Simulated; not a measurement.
# Pb4Yb4, PBE +U: a self-consistent calculation at fixed positions

Program: an electronic-structure code (development build), plane waves with its own PAW datasets. The cell matches entry 1537924 of the Crystallography Open Database, at 0.993 times its volume per atom.

## Input

Lengths are in Å, energies in eV and positions fractional. Keys for the starting density, mixing and convergence are left out.

```yaml
crystal:
  lattice:
    - [5.07296309, 5.07296309, 0.0]
    - [5.07296309, -5.07296309, 0.0]
    - [0.0, 0.0, 4.43248279]
  atoms:
    - { symbol: Pb, position: [0.0, 0.0, 0.0] }
    - { symbol: Pb, position: [0.5, 0.5, 0.0] }
    - { symbol: Pb, position: [0.0, 0.5, 0.0] }
    - { symbol: Pb, position: [0.5, 0.0, 0.0] }
    - { symbol: Yb, position: [0.25, 0.75, 0.5] }
    - { symbol: Yb, position: [0.75, 0.25, 0.5] }
    - { symbol: Yb, position: [0.25, 0.25, 0.5] }
    - { symbol: Yb, position: [0.75, 0.75, 0.5] }
kpoints:
  mp_grid: { grid: [3, 3, 4], shift: [0.5, 0.5, 0.0] }
magnetization:
  spin_polarized: true
scf:
  occupations: { method: fermi_dirac }
hamiltonian:
  pseudopotentials: { kind: paw }
  xc: pbe
  hubbard:
    projectors: all-electron-ortho-atomic
    sites: [{ species: Yb, l: f, u_eff: 5.45 }]
basis:
  ecutwfc: 420
```

## Result

- Free energy: -102808.0417 eV per cell, -12851.0052 eV per atom (its zero depends on the PAW datasets)
- Energy extrapolated to zero smearing: -102807.9773 eV per cell
- Valence electrons: 152
- k-points at the start of the run: 9
- Spin: collinear, with every site's spin moment under 0.01 μB

Electrons near each atom are the smooth valence density's integral over a sphere (radii in Å: Pb 1.40, Yb 1.40). The spheres may overlap, only waves up to 11 Å⁻¹ are summed, and the values aren't ionic charges.

| Atom | Electrons |
|---|---|
| Pb 1 | 12.12 |
| Pb 2 | 12.12 |
| Pb 3 | 12.12 |
| Pb 4 | 12.12 |
| Yb 5 | 22.10 |
| Yb 6 | 22.10 |
| Yb 7 | 22.10 |
| Yb 8 | 22.10 |

Long-wave Fourier components of the smooth valence density, as its integral over the cell times exp(-iG·r), in electrons:

| h k l | d, Å | Re | Im |
|---|---|---|---|
| 0 0 1 | 4.433 | -37.7 | 0.00 |
| 0 2 0 | 3.587 | -36.9 | 0.00 |
| 2 0 0 | 3.587 | -36.9 | 0.00 |
| 0 2 1 | 2.788 | 90.6 | 0.00 |
| 0 2 -1 | 2.788 | 90.6 | 0.00 |
| 2 0 1 | 2.788 | 90.6 | 0.00 |
| 2 0 -1 | 2.788 | 90.6 | 0.00 |
| 2 2 0 | 2.537 | 84.0 | 0.00 |
| 2 -2 0 | 2.537 | 84.0 | 0.00 |
| 0 0 2 | 2.216 | 72.8 | 0.00 |
| 2 2 1 | 2.201 | -33.3 | 0.00 |
| 2 2 -1 | 2.201 | -33.3 | 0.00 |
| 2 -2 1 | 2.201 | -33.3 | 0.00 |
| 2 -2 -1 | 2.201 | -33.3 | 0.00 |

This state isn't known to be the ground state.
